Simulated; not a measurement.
# Tl2Ca4In2, PBE0: a self-consistent calculation at fixed positions

Program: an electronic-structure code (development build), plane waves with its own PAW datasets. The cell is a known structure type with other elements put in, at an estimated volume. It was generated, and needn't be a real material.

## Input

Lengths are in Å, energies in eV and positions fractional. Keys for the starting density, mixing and convergence are left out.

```yaml
crystal:
  lattice:
    - [0.0, 0.0, 6.575959]
    - [4.226808, -4.226808, 3.28798]
    - [4.226808, 4.226808, -3.28798]
  atoms:
    - { symbol: Tl, position: [0.25, 0.0, 0.0] }
    - { symbol: Tl, position: [0.75, 0.0, 0.0] }
    - { symbol: Ca, position: [0.6667, 0.5, 0.8334] }
    - { symbol: Ca, position: [0.1667, 0.1666, 0.5] }
    - { symbol: Ca, position: [0.3333, 0.5, 0.1666] }
    - { symbol: Ca, position: [0.8333, 0.8334, 0.5] }
    - { symbol: In, position: [0.75, 0.5, 0.5] }
    - { symbol: In, position: [0.25, 0.5, 0.5] }
kpoints:
  mp_grid: { grid: [2, 2, 2], shift: [0, 0, 0] }
magnetization:
  spin_polarized: false
scf:
  occupations: { method: fermi_dirac, width: 0.0222 }
hamiltonian:
  pseudopotentials: { kind: paw }
  xc: pbe0
basis:
  ecutwfc: 420
```

## Result

The hybrid ran on the mesh above. Its free energy and density were then corrected to a 4×3×3 mesh, by adding the change that a PBE run showed between the two meshes.

- Free energy: -41359.3085 eV per cell, -5169.9136 eV per atom (its zero depends on the PAW datasets)
- Valence electrons: 92
- k-points at the start of the run: 4
- Spin: not polarised

Electrons near each atom are the smooth valence density's integral over a sphere (radii in Å: Tl 1.40, Ca 1.40, In 1.40). The spheres may overlap, only waves up to 11 Å⁻¹ are summed, and the values aren't ionic charges.

| Atom | Electrons |
|---|---|
| Tl 1 | 11.27 |
| Tl 2 | 11.27 |
| Ca 3 | 8.57 |
| Ca 4 | 8.57 |
| Ca 5 | 8.57 |
| Ca 6 | 8.57 |
| In 7 | 11.83 |
| In 8 | 11.83 |

Long-wave Fourier components of the smooth valence density, as its integral over the cell times exp(-iG·r), in electrons:

| h k l | d, Å | Re | Im |
|---|---|---|---|
| 0 0 1 | 5.978 | -8.87 | 0.00 |
| 0 1 0 | 5.978 | -8.87 | 0.00 |
| 0 1 1 | 4.227 | 23.8 | 0.00 |
| 0 1 -1 | 4.227 | 23.9 | 0.00 |
| 2 1 -1 | 3.288 | -7.65 | 0.00 |
| 1 1 -2 | 3.277 | -17.8 | 0.00 |
| 1 2 -1 | 3.277 | 17.8 | 0.00 |
| 1 0 1 | 3.277 | -17.8 | 0.00 |
| 1 0 -2 | 3.277 | 17.8 | 0.00 |
| 1 1 1 | 3.277 | 17.8 | 0.00 |
| 1 2 0 | 3.277 | -17.8 | 0.00 |
| 1 -1 0 | 3.277 | 17.8 | 0.00 |
| 1 -1 -1 | 3.277 | -17.8 | 0.00 |
| 0 0 2 | 2.989 | 34.1 | 0.00 |

This state isn't known to be the ground state.
